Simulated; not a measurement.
# Os2P4, r2SCAN: a self-consistent calculation at fixed positions

Program: an electronic-structure code (development build), plane waves with its own PAW datasets. The cell is a known structure type with other elements put in, at an estimated volume. It was generated, and needn't be a real material.

## Input

Lengths are in Å, energies in eV and positions fractional. Keys for the starting density, mixing and convergence are left out.

```yaml
crystal:
  lattice:
    - [5.244211, 0.0, 0.0]
    - [0.0, 5.998645, 0.0]
    - [0.0, 0.0, 2.919567]
  atoms:
    - { symbol: Os, position: [0.0, 0.0, 0.0] }
    - { symbol: Os, position: [0.5, 0.5, 0.5] }
    - { symbol: P, position: [0.1701, 0.3671, 0.0] }
    - { symbol: P, position: [0.8299, 0.6329, 0.0] }
    - { symbol: P, position: [0.6701, 0.1329, 0.5] }
    - { symbol: P, position: [0.3299, 0.8671, 0.5] }
kpoints:
  mp_grid: { grid: [4, 3, 6], shift: [0.0, 0.0, 0.5] }
magnetization:
  spin_polarized: false
scf:
  occupations: { method: cold, width: 0.0116 }
  lower_state_search: "off"
hamiltonian:
  pseudopotentials: { kind: paw }
  xc: r2scan
basis:
  ecutwfc: 500
```

## Result

- Free energy: -25835.3500 eV per cell, -4305.8917 eV per atom (its zero depends on the PAW datasets)
- Energy extrapolated to zero smearing: -25835.3500 eV per cell
- Valence electrons: 52
- k-points at the start of the run: 18
- Spin: not polarised

Electrons near each atom are the smooth valence density's integral over a sphere (radii in Å: Os 1.40, P 1.39). The spheres may overlap, only waves up to 11 Å⁻¹ are summed, and the values aren't ionic charges.

| Atom | Electrons |
|---|---|
| Os 1 | 15.29 |
| Os 2 | 15.29 |
| P 3 | 4.88 |
| P 4 | 4.88 |
| P 5 | 4.88 |
| P 6 | 4.88 |

Long-wave Fourier components of the smooth valence density, as its integral over the cell times exp(-iG·r), in electrons:

| h k l | d, Å | Re | Im |
|---|---|---|---|
| 1 1 0 | 3.948 | 19.3 | 0.00 |
| 1 -1 0 | 3.948 | 19.3 | 0.00 |
| 0 2 0 | 2.999 | 17.4 | 0.00 |
| 0 1 1 | 2.625 | 12.4 | 0.00 |
| 0 1 -1 | 2.625 | 12.4 | 0.00 |
| 2 0 0 | 2.622 | 12.9 | 0.00 |
| 1 2 0 | 2.604 | 3.97 | 0.00 |
| 1 -2 0 | 2.604 | -3.97 | 0.00 |
| 1 0 1 | 2.551 | 17.5 | 0.00 |
| 1 0 -1 | 2.551 | 17.5 | 0.00 |
| 2 1 0 | 2.403 | -2.27 | 0.00 |
| 2 -1 0 | 2.403 | 2.27 | 0.00 |
| 1 1 1 | 2.348 | -2.14 | 0.00 |
| 1 1 -1 | 2.348 | -2.14 | 0.00 |

This state isn't known to be the ground state.
